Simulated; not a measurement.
# In4S8Mn2, PBE: a self-consistent calculation at fixed positions

Program: an electronic-structure code (development build), plane waves with its own PAW datasets. The cell is strained, with displaced atoms. It was generated, and needn't be a real material.

## Input

Lengths are in Å, energies in eV and positions fractional. Keys for the starting density, mixing and convergence are left out.

```yaml
crystal:
  lattice:
    - [0.004598, 5.483394, 5.478517]
    - [5.469273, 0.00901, 5.474104]
    - [5.473342, 5.48305, 0.004941]
  atoms:
    - { symbol: In, position: [0.577399, 0.663774, 0.60692] }
    - { symbol: In, position: [0.152151, 0.589916, 0.642179] }
    - { symbol: In, position: [0.624813, 0.621983, 0.125714] }
    - { symbol: In, position: [0.637743, 0.149353, 0.616716] }
    - { symbol: S, position: [0.394953, 0.363641, 0.419745] }
    - { symbol: S, position: [0.398022, 0.868737, 0.92878] }
    - { symbol: S, position: [0.428176, 0.374834, 0.832552] }
    - { symbol: S, position: [0.853928, 0.441961, 0.878473] }
    - { symbol: S, position: [0.86992, 0.39673, 0.33657] }
    - { symbol: S, position: [0.873014, 0.856802, 0.888349] }
    - { symbol: S, position: [0.40585, 0.891736, 0.338784] }
    - { symbol: S, position: [0.895494, 0.88452, 0.359686] }
    - { symbol: Mn, position: [0.060022, 0.972025, 0.984833] }
    - { symbol: Mn, position: [0.262842, 0.269144, 0.258624] }
kpoints:
  mp_grid: { grid: [3, 3, 3], shift: [0.0, 0.0, 0.5] }
magnetization:
  spin_polarized: false
scf:
  occupations: { method: fermi_dirac }
  lower_state_search: "off"
hamiltonian:
  pseudopotentials: { kind: paw }
  xc: pbe
basis:
  ecutwfc: 420
```

## Result

- Free energy: -37405.1900 eV per cell, -2671.7993 eV per atom (its zero depends on the PAW datasets)
- Energy extrapolated to zero smearing: -37404.8416 eV per cell
- Valence electrons: 130
- k-points at the start of the run: 14
- Spin: not polarised

Electrons near each atom are the smooth valence density's integral over a sphere (radii in Å: In 1.40, S 1.32, Mn 1.40). The spheres may overlap, only waves up to 11 Å⁻¹ are summed, and the values aren't ionic charges.

| Atom | Electrons |
|---|---|
| In 1 | 11.37 |
| In 2 | 11.41 |
| In 3 | 11.69 |
| In 4 | 11.48 |
| S 5 | 5.43 |
| S 6 | 5.44 |
| S 7 | 5.40 |
| S 8 | 5.33 |
| S 9 | 5.29 |
| S 10 | 5.22 |
| S 11 | 5.31 |
| S 12 | 5.15 |
| Mn 13 | 14.19 |
| Mn 14 | 14.03 |

Long-wave Fourier components of the smooth valence density, as its integral over the cell times exp(-iG·r), in electrons:

| h k l | d, Å | Re | Im |
|---|---|---|---|
| 1 1 1 | 6.328 | -6.84 | -4.54 |
| 1 0 0 | 6.321 | -9.55 | -2.66 |
| 0 0 1 | 6.320 | -1.73 | 1.20 |
| 0 1 0 | 6.314 | -6.15 | 5.13 |
| 1 0 1 | 5.479 | 6.64 | -1.12 |
| 1 1 0 | 5.474 | 1.10 | -0.23 |
| 0 1 1 | 5.469 | 2.15 | 6.12 |
| 2 1 1 | 3.876 | 22.7 | -14.5 |
| 1 1 2 | 3.874 | 22.3 | -9.41 |
| 1 2 1 | 3.869 | 23.8 | 3.25 |
| 0 1 -1 | 3.869 | 22.3 | 7.87 |
| 1 0 -1 | 3.869 | 22.4 | -1.66 |
| 1 -1 0 | 3.868 | 21.4 | -2.64 |
| 2 1 2 | 3.306 | 17.9 | -21.2 |

This state isn't known to be the ground state.
